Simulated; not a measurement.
# Pt2InSr2, a composed functional: a self-consistent calculation at fixed positions

Program: an electronic-structure code (development build), plane waves with its own PAW datasets. The cell is a known structure type with other elements put in, at an estimated volume. It was generated, and needn't be a real material.

## Input

Lengths are in Å, energies in eV and positions fractional. Keys for the starting density, mixing and convergence are left out.

```yaml
crystal:
  lattice:
    - [-2.278848, 2.966311, 4.591782]
    - [4.557696, 0.0, 0.0]
    - [2.278848, 2.966311, -4.591782]
  atoms:
    - { symbol: Pt, position: [0.73034, 0.5, 0.73034] }
    - { symbol: Pt, position: [0.26966, 0.5, 0.26966] }
    - { symbol: In, position: [0.0, 0.0, 0.0] }
    - { symbol: Sr, position: [0.69995, 0.19995, 0.30005] }
    - { symbol: Sr, position: [0.30005, 0.80005, 0.69995] }
kpoints:
  mp_grid: { grid: [2, 3, 2], shift: [0, 0, 0] }
magnetization:
  spin_polarized: false
scf:
  occupations: { method: cold, width: 0.2168 }
hamiltonian:
  pseudopotentials: { kind: paw }
  xc: { exchange: pbe, correlation: pbe, exx: { coeff: 0.104 } }
basis:
  ecutwfc: 420
```

## Result

The hybrid ran on the mesh above. Its free energy and density were then corrected to a 4×5×4 mesh, by adding the change that a PBE run showed between the two meshes.

- Free energy: -37738.9986 eV per cell, -7547.7997 eV per atom (its zero depends on the PAW datasets)
- Valence electrons: 69
- k-points at the start of the run: 6
- Spin: not polarised

Electrons near each atom are the smooth valence density's integral over a sphere (radii in Å: Pt 1.40, In 1.40, Sr 1.40). The spheres may overlap, only waves up to 11 Å⁻¹ are summed, and the values aren't ionic charges.

| Atom | Electrons |
|---|---|
| Pt 1 | 16.97 |
| Pt 2 | 16.97 |
| In 3 | 11.57 |
| Sr 4 | 8.08 |
| Sr 5 | 8.08 |

Long-wave Fourier components of the smooth valence density, as its integral over the cell times exp(-iG·r), in electrons:

| h k l | d, Å | Re | Im |
|---|---|---|---|
| 0 0 1 | 4.983 | 2.24 | 0.00 |
| 1 0 0 | 4.983 | 2.24 | 0.00 |
| 1 0 -1 | 4.592 | 28.1 | 0.00 |
| 0 1 0 | 4.083 | -14.0 | 0.00 |
| 1 -1 -1 | 4.083 | -14.0 | 0.00 |
| 0 1 1 | 3.614 | 0.54 | 0.00 |
| 1 -1 0 | 3.614 | 0.54 | 0.00 |
| 1 0 1 | 2.966 | -4.26 | 0.00 |
| 0 1 -1 | 2.840 | 16.7 | 0.00 |
| 1 1 0 | 2.840 | 16.7 | 0.00 |
| 1 -1 -2 | 2.840 | 16.7 | 0.00 |
| 2 -1 -1 | 2.840 | 16.7 | 0.00 |
| 1 0 -2 | 2.720 | 11.1 | 0.00 |
| 2 0 -1 | 2.720 | 11.1 | 0.00 |

This state isn't known to be the ground state.
